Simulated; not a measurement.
# Bi2Ba2Ag2, r2SCAN: a self-consistent calculation at fixed positions

Program: an electronic-structure code (development build), plane waves with its own PAW datasets. The cell matches entry 1509219 of the Crystallography Open Database, at 0.989 times its volume per atom.

## Input

Lengths are in Å, energies in eV and positions fractional. Keys for the starting density, mixing and convergence are left out.

```yaml
crystal:
  lattice:
    - [2.467245, 4.27339, 0.0]
    - [-2.467245, 4.27339, 0.0]
    - [0.0, 0.0, 9.11182]
  atoms:
    - { symbol: Bi, position: [0.3333, 0.3334, 0.75] }
    - { symbol: Bi, position: [0.6666, 0.6667, 0.25] }
    - { symbol: Ba, position: [0.3333, 0.3334, 0.25] }
    - { symbol: Ba, position: [0.6666, 0.6667, 0.75] }
    - { symbol: Ag, position: [0.0, 0.0, 0.0] }
    - { symbol: Ag, position: [0.0, 0.0, 0.5] }
kpoints:
  mp_grid: { grid: [4, 4, 2], shift: [0.0, 0.0, 0.5] }
magnetization:
  spin_polarized: false
scf:
  occupations: { method: cold, width: 0.013 }
  lower_state_search: "off"
hamiltonian:
  pseudopotentials: { kind: paw }
  xc: r2scan
basis:
  ecutwfc: 500
```

## Result

- Free energy: -51955.9641 eV per cell, -8659.3274 eV per atom (its zero depends on the PAW datasets)
- Energy extrapolated to zero smearing: -51955.9639 eV per cell
- Valence electrons: 88
- k-points at the start of the run: 7
- Spin: not polarised

Electrons near each atom are the smooth valence density's integral over a sphere (radii in Å: Bi 1.40, Ba 1.40, Ag 1.40). The spheres may overlap, only waves up to 11 Å⁻¹ are summed, and the values aren't ionic charges.

| Atom | Electrons |
|---|---|
| Bi 1 | 13.11 |
| Bi 2 | 13.11 |
| Ba 3 | 7.60 |
| Ba 4 | 7.60 |
| Ag 5 | 17.90 |
| Ag 6 | 17.90 |

Long-wave Fourier components of the smooth valence density, as its integral over the cell times exp(-iG·r), in electrons:

| h k l | d, Å | Re | Im |
|---|---|---|---|
| 0 0 2 | 4.556 | -2.88 | 0.00 |
| 0 1 0 | 4.273 | 14.5 | 0.01 |
| 1 0 0 | 4.273 | 14.5 | -0.01 |
| 1 1 0 | 4.273 | 14.5 | 0.00 |
| 0 1 1 | 3.869 | 8.73 | 0.00 |
| 0 1 -1 | 3.869 | -8.73 | 0.00 |
| 1 0 1 | 3.869 | 8.73 | 0.00 |
| 1 0 -1 | 3.869 | -8.73 | 0.00 |
| 1 1 1 | 3.869 | -8.73 | 0.00 |
| 1 1 -1 | 3.869 | 8.73 | 0.00 |
| 0 1 2 | 3.117 | 37.9 | 0.00 |
| 0 1 -2 | 3.117 | 37.9 | 0.00 |
| 1 0 2 | 3.117 | 37.9 | 0.00 |
| 1 0 -2 | 3.117 | 37.9 | 0.00 |

This state isn't known to be the ground state.
